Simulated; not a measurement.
# Ir2Hg2Ca, a composed functional: a self-consistent calculation at fixed positions

Program: an electronic-structure code (development build), plane waves with its own PAW datasets. The cell is a known structure type with other elements put in, at an estimated volume. It was generated, and needn't be a real material.

## Input

Lengths are in Å, energies in eV and positions fractional. Keys for the starting density, mixing and convergence are left out.

```yaml
crystal:
  lattice:
    - [0.0, 4.436633, 0.0]
    - [4.436633, 0.0, 0.0]
    - [2.218316, 2.218316, -5.381379]
  atoms:
    - { symbol: Ir, position: [0.25, 0.75, 0.5] }
    - { symbol: Ir, position: [0.75, 0.25, 0.5] }
    - { symbol: Hg, position: [0.3711, 0.3711, 0.2578] }
    - { symbol: Hg, position: [0.6289, 0.6289, 0.7422] }
    - { symbol: Ca, position: [0.0, 0.0, 0.0] }
kpoints:
  mp_grid: { grid: [5, 5, 4], shift: [0.5, 0.5, 0.5] }
magnetization:
  spin_polarized: false
scf:
  occupations: { method: methfessel_paxton, width: 0.0213 }
  lower_state_search: "off"
hamiltonian:
  pseudopotentials: { kind: paw }
  xc: { exchange: r2scan, correlation: pbe }
basis:
  ecutwfc: 500
```

## Result

- Free energy: -53365.2169 eV per cell, -10673.0434 eV per atom (its zero depends on the PAW datasets)
- Energy extrapolated to zero smearing: -53365.2169 eV per cell
- Valence electrons: 84
- k-points at the start of the run: 30
- Spin: not polarised

Electrons near each atom are the smooth valence density's integral over a sphere (radii in Å: Ir 1.40, Hg 1.40, Ca 1.40). The spheres may overlap, only waves up to 11 Å⁻¹ are summed, and the values aren't ionic charges.

| Atom | Electrons |
|---|---|
| Ir 1 | 16.02 |
| Ir 2 | 16.02 |
| Hg 3 | 18.99 |
| Hg 4 | 18.99 |
| Ca 5 | 8.29 |

Long-wave Fourier components of the smooth valence density, as its integral over the cell times exp(-iG·r), in electrons:

| h k l | d, Å | Re | Im |
|---|---|---|---|
| 0 0 1 | 5.381 | -22.4 | 0.00 |
| 0 1 0 | 4.102 | -14.2 | 0.00 |
| 0 1 1 | 4.102 | -14.2 | 0.00 |
| 1 0 0 | 4.102 | -14.2 | 0.00 |
| 1 0 1 | 4.102 | -14.2 | 0.00 |
| 1 1 1 | 3.137 | 10.8 | 0.00 |
| 1 -1 0 | 3.137 | 10.8 | 0.00 |
| 0 1 2 | 2.790 | 22.9 | 0.00 |
| 0 1 -1 | 2.790 | 22.9 | 0.00 |
| 1 0 2 | 2.790 | 22.9 | 0.00 |
| 1 0 -1 | 2.790 | 22.9 | 0.00 |
| 1 1 0 | 2.710 | 21.9 | 0.00 |
| 1 1 2 | 2.710 | 21.9 | 0.00 |
| 1 -1 1 | 2.710 | 21.9 | 0.00 |

This state isn't known to be the ground state.
